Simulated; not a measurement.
# Ga15P16, r2SCAN: a self-consistent calculation at fixed positions

Program: an electronic-structure code (development build), plane waves with its own PAW datasets. The cell is a crystal's, with a point defect. It was generated, and needn't be a real material.

## Input

Lengths are in Å, energies in eV and positions fractional. Keys for the starting density, mixing and convergence are left out.

```yaml
crystal:
  lattice:
    - [-5.50026766, 5.50026766, 5.50026766]
    - [5.50026766, -5.50026766, 5.50026766]
    - [5.50026766, 5.50026766, -5.50026766]
  atoms:
    - { symbol: Ga, position: [0.0, 0.25, 0.75] }
    - { symbol: Ga, position: [0.0, 0.5, 0.5] }
    - { symbol: Ga, position: [0.0, 0.75, 0.25] }
    - { symbol: Ga, position: [0.25, 0.0, 0.75] }
    - { symbol: Ga, position: [0.25, 0.25, 0.5] }
    - { symbol: Ga, position: [0.25, 0.5, 0.25] }
    - { symbol: Ga, position: [0.25, 0.75, 0.0] }
    - { symbol: Ga, position: [0.5, 0.0, 0.5] }
    - { symbol: Ga, position: [0.5, 0.25, 0.25] }
    - { symbol: Ga, position: [0.5, 0.5, 0.0] }
    - { symbol: Ga, position: [0.5, 0.75, 0.75] }
    - { symbol: Ga, position: [0.75, 0.0, 0.25] }
    - { symbol: Ga, position: [0.75, 0.25, 0.0] }
    - { symbol: Ga, position: [0.75, 0.5, 0.75] }
    - { symbol: Ga, position: [0.75, 0.75, 0.5] }
    - { symbol: P, position: [0.25, 0.25, 0.25], spin: 0.25 }
    - { symbol: P, position: [0.25, 0.5, 0.0] }
    - { symbol: P, position: [0.25, 0.75, 0.75] }
    - { symbol: P, position: [0.25, 0.0, 0.5] }
    - { symbol: P, position: [0.5, 0.25, 0.0] }
    - { symbol: P, position: [0.5, 0.5, 0.75] }
    - { symbol: P, position: [0.5, 0.75, 0.5] }
    - { symbol: P, position: [0.5, 0.0, 0.25] }
    - { symbol: P, position: [0.75, 0.25, 0.75] }
    - { symbol: P, position: [0.75, 0.5, 0.5] }
    - { symbol: P, position: [0.75, 0.75, 0.25] }
    - { symbol: P, position: [0.75, 0.0, 0.0], spin: 0.25 }
    - { symbol: P, position: [0.0, 0.25, 0.5] }
    - { symbol: P, position: [0.0, 0.5, 0.25] }
    - { symbol: P, position: [0.0, 0.75, 0.0], spin: 0.25 }
    - { symbol: P, position: [0.0, 0.0, 0.75], spin: 0.25 }
kpoints:
  mp_grid: { grid: [3, 3, 3], shift: [0.0, 0.0, 0.0] }
magnetization:
  spin_polarized: true
scf:
  occupations: { method: gaussian, width: 0.0302 }
hamiltonian:
  pseudopotentials: { kind: paw }
  xc: r2scan
basis:
  ecutwfc: 500
total_charge: -2
```

## Result

- Free energy: -68999.7770 eV per cell, -2225.7993 eV per atom (its zero depends on the PAW datasets)
- Energy extrapolated to zero smearing: -68999.7751 eV per cell
- Valence electrons: 277
- k-points at the start of the run: 4
- Spin: collinear, with every site's spin moment under 0.01 μB

Electrons near each atom are the smooth valence density's integral over a sphere (radii in Å: Ga 1.40, P 1.39). The spheres may overlap, only waves up to 11 Å⁻¹ are summed, and the values aren't ionic charges.

| Atom | Electrons |
|---|---|
| Ga 1 | 12.27 |
| Ga 2 | 12.28 |
| Ga 3 | 12.27 |
| Ga 4 | 12.27 |
| Ga 5 | 12.27 |
| Ga 6 | 12.27 |
| Ga 7 | 12.27 |
| Ga 8 | 12.28 |
| Ga 9 | 12.27 |
| Ga 10 | 12.28 |
| Ga 11 | 12.27 |
| Ga 12 | 12.27 |
| Ga 13 | 12.27 |
| Ga 14 | 12.27 |
| Ga 15 | 12.27 |
| P 16 | 4.49 |
| P 17 | 4.67 |
| P 18 | 4.67 |
| P 19 | 4.67 |
| P 20 | 4.67 |
| P 21 | 4.67 |
| P 22 | 4.67 |
| P 23 | 4.67 |
| P 24 | 4.67 |
| P 25 | 4.67 |
| P 26 | 4.67 |
| P 27 | 4.49 |
| P 28 | 4.67 |
| P 29 | 4.67 |
| P 30 | 4.49 |
| P 31 | 4.49 |

Long-wave Fourier components of the smooth valence density, as its integral over the cell times exp(-iG·r), in electrons:

| h k l | d, Å | Re | Im |
|---|---|---|---|
| 0 0 1 | 7.779 | -11.9 | 0.00 |
| 0 1 0 | 7.779 | -11.9 | 0.00 |
| 0 1 -1 | 7.779 | -11.9 | 0.00 |
| 1 0 0 | 7.779 | -11.9 | 0.00 |
| 1 0 -1 | 7.779 | -11.9 | 0.00 |
| 1 -1 0 | 7.779 | -11.9 | 0.00 |
| 1 1 -1 | 5.500 | -11.3 | 0.00 |
| 1 -1 1 | 5.500 | -11.3 | 0.00 |
| 1 -1 -1 | 5.500 | -11.3 | 0.00 |
| 0 1 1 | 4.491 | -10.6 | 0.14 |
| 0 1 -2 | 4.491 | -10.6 | 0.14 |
| 0 2 -1 | 4.491 | -10.6 | -0.14 |
| 1 0 1 | 4.491 | -10.6 | 0.14 |
| 1 0 -2 | 4.491 | -10.6 | 0.14 |

This state isn't known to be the ground state.
